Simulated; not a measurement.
# Lu2P2O8Ni3S2Sn2, PBE: a self-consistent calculation at fixed positions

Program: an electronic-structure code (development build), plane waves with its own PAW datasets. The cell is a stack of two films. It was generated, and needn't be a real material.

## Input

Lengths are in Å, energies in eV and positions fractional. Keys for the starting density, mixing and convergence are left out.

```yaml
crystal:
  lattice:
    - [5.523475, 0.003721, 0.024125]
    - [-2.597224, 4.869571, -0.040993]
    - [0.041927, -0.058409, 9.583249]
  atoms:
    - { symbol: Lu, position: [0.146506, 0.716059, 0.129608] }
    - { symbol: Lu, position: [0.151255, 0.22251, 0.414534] }
    - { symbol: P, position: [0.635497, 0.727152, 0.426458] }
    - { symbol: P, position: [0.626866, 0.216896, 0.141732] }
    - { symbol: O, position: [0.562943, 0.488234, 0.498455] }
    - { symbol: O, position: [0.566997, 0.962974, 0.051983] }
    - { symbol: O, position: [0.412174, 0.672568, 0.309717] }
    - { symbol: O, position: [0.362344, 0.132225, 0.228572] }
    - { symbol: O, position: [0.718425, 0.481139, 0.031327] }
    - { symbol: O, position: [0.925119, 0.804002, 0.333083] }
    - { symbol: O, position: [0.874943, 0.28634, 0.213724] }
    - { symbol: O, position: [0.713262, 0.966788, 0.484402] }
    - { symbol: Ni, position: [0.73178, 0.227892, 0.92222] }
    - { symbol: Ni, position: [0.578428, 0.424597, 0.706728] }
    - { symbol: Ni, position: [0.218586, 0.258544, 0.918667] }
    - { symbol: S, position: [0.766311, 0.831895, 0.618416] }
    - { symbol: S, position: [0.344058, 0.990669, 0.783366] }
    - { symbol: Sn, position: [0.084122, 0.413397, 0.707162] }
    - { symbol: Sn, position: [0.74997, 0.763184, 0.910075] }
kpoints:
  mp_grid: { grid: [4, 4, 2], shift: [0.0, 0.5, 0.0] }
magnetization:
  spin_polarized: false
scf:
  occupations: { method: fermi_dirac }
  lower_state_search: "off"
hamiltonian:
  pseudopotentials: { kind: paw }
  xc: pbe
basis:
  ecutwfc: 420
```

## Result

- Free energy: -66881.2390 eV per cell, -3520.0652 eV per atom (its zero depends on the PAW datasets)
- Energy extrapolated to zero smearing: -66881.1492 eV per cell
- Valence electrons: 202
- k-points at the start of the run: 16
- Spin: not polarised

Electrons near each atom are the smooth valence density's integral over a sphere (radii in Å: Lu 1.40, P 1.39, O 0.95, Ni 1.38, S 1.32, Sn 1.40). The spheres may overlap, only waves up to 11 Å⁻¹ are summed, and the values aren't ionic charges.

| Atom | Electrons |
|---|---|
| Lu 1 | 22.98 |
| Lu 2 | 23.01 |
| P 3 | 11.90 |
| P 4 | 10.12 |
| O 5 | 6.18 |
| O 6 | 6.05 |
| O 7 | 5.86 |
| O 8 | 5.92 |
| O 9 | 6.02 |
| O 10 | 5.81 |
| O 11 | 6.04 |
| O 12 | 6.43 |
| Ni 13 | 18.93 |
| Ni 14 | 18.05 |
| Ni 15 | 17.66 |
| S 16 | 6.67 |
| S 17 | 5.40 |
| Sn 18 | 12.31 |
| Sn 19 | 12.61 |

Long-wave Fourier components of the smooth valence density, as its integral over the cell times exp(-iG·r), in electrons:

| h k l | d, Å | Re | Im |
|---|---|---|---|
| 0 0 1 | 9.582 | 22.0 | 1.99 |
| 1 0 0 | 4.875 | 4.11 | -1.39 |
| 0 1 0 | 4.871 | -14.1 | -28.0 |
| 0 0 2 | 4.791 | 8.06 | 17.8 |
| 1 -1 0 | 4.733 | 15.9 | 0.34 |
| 0 1 -1 | 4.364 | -20.0 | 20.0 |
| 1 0 1 | 4.349 | -22.6 | -9.22 |
| 1 0 -1 | 4.342 | 23.6 | 24.0 |
| 0 1 1 | 4.321 | 24.7 | -14.4 |
| 1 -1 1 | 4.267 | -38.0 | -0.82 |
| 1 -1 -1 | 4.221 | -38.9 | -32.7 |
| 0 1 -2 | 3.437 | -18.6 | -24.1 |
| 1 0 2 | 3.421 | 0.17 | 16.9 |
| 1 0 -2 | 3.414 | 3.05 | 8.77 |

This state isn't known to be the ground state.
